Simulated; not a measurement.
# Cs2S4Ag6, r2SCAN: a self-consistent calculation at fixed positions

Program: an electronic-structure code (development build), plane waves with its own PAW datasets. The cell matches entry 1509993 of the Crystallography Open Database, at 1.036 times its volume per atom.

## Input

Lengths are in Å, energies in eV and positions fractional. Keys for the starting density, mixing and convergence are left out.

```yaml
crystal:
  lattice:
    - [0.0, 4.375668, 0.0]
    - [8.182245, -2.187834, 0.0]
    - [3.549875, 0.0, -8.362968]
  atoms:
    - { symbol: Cs, position: [0.1356, 0.2712, 0.9572] }
    - { symbol: Cs, position: [0.8644, 0.7288, 0.0428] }
    - { symbol: S, position: [0.1924, 0.3848, 0.3167] }
    - { symbol: S, position: [0.8076, 0.6152, 0.6833] }
    - { symbol: Ag, position: [0.5954, 0.1908, 0.3527] }
    - { symbol: Ag, position: [0.4046, 0.8092, 0.6473] }
    - { symbol: Ag, position: [0.6886, 0.3772, 0.5752] }
    - { symbol: Ag, position: [0.3114, 0.6228, 0.4248] }
    - { symbol: Ag, position: [0.0564, 0.1128, 0.6028] }
    - { symbol: Ag, position: [0.9436, 0.8872, 0.3972] }
    - { symbol: S, position: [0.5215, 0.043, 0.7658] }
    - { symbol: S, position: [0.4785, 0.957, 0.2342] }
kpoints:
  mp_grid: { grid: [4, 3, 2], shift: [0.0, 0.0, 0.5] }
magnetization:
  spin_polarized: false
scf:
  occupations: { method: fermi_dirac }
  lower_state_search: "off"
hamiltonian:
  pseudopotentials: { kind: paw }
  xc: r2scan
basis:
  ecutwfc: 500
```

## Result

- Free energy: -60624.8490 eV per cell, -5052.0707 eV per atom (its zero depends on the PAW datasets)
- Energy extrapolated to zero smearing: -60624.8480 eV per cell
- Valence electrons: 156
- k-points at the start of the run: 12
- Spin: not polarised

Electrons near each atom are the smooth valence density's integral over a sphere (radii in Å: Cs 1.40, S 1.32, Ag 1.40). The spheres may overlap, only waves up to 11 Å⁻¹ are summed, and the values aren't ionic charges.

| Atom | Electrons |
|---|---|
| Cs 1 | 6.69 |
| Cs 2 | 6.69 |
| S 3 | 5.27 |
| S 4 | 5.27 |
| Ag 5 | 18.02 |
| Ag 6 | 18.02 |
| Ag 7 | 18.03 |
| Ag 8 | 18.03 |
| Ag 9 | 18.04 |
| Ag 10 | 18.04 |
| S 11 | 5.32 |
| S 12 | 5.32 |

Long-wave Fourier components of the smooth valence density, as its integral over the cell times exp(-iG·r), in electrons:

| h k l | d, Å | Re | Im |
|---|---|---|---|
| 0 0 1 | 8.363 | -70.7 | 0.00 |
| 0 1 0 | 7.532 | 14.7 | 0.00 |
| 0 1 1 | 7.157 | -5.15 | 0.00 |
| 0 1 -1 | 4.749 | -2.52 | 0.00 |
| 0 1 2 | 4.472 | -13.8 | 0.00 |
| 1 0 0 | 4.202 | -6.73 | 0.00 |
| 1 -1 0 | 4.202 | -6.73 | 0.00 |
| 0 0 2 | 4.181 | 12.7 | 0.00 |
| 0 2 1 | 4.083 | -1.27 | 0.00 |
| 1 0 1 | 3.930 | 7.70 | 0.00 |
| 1 -1 -1 | 3.930 | 7.70 | 0.00 |
| 0 2 0 | 3.766 | -17.2 | 0.00 |
| 1 0 -1 | 3.600 | 4.27 | 0.00 |
| 1 -1 1 | 3.600 | 4.27 | 0.00 |

This state isn't known to be the ground state.
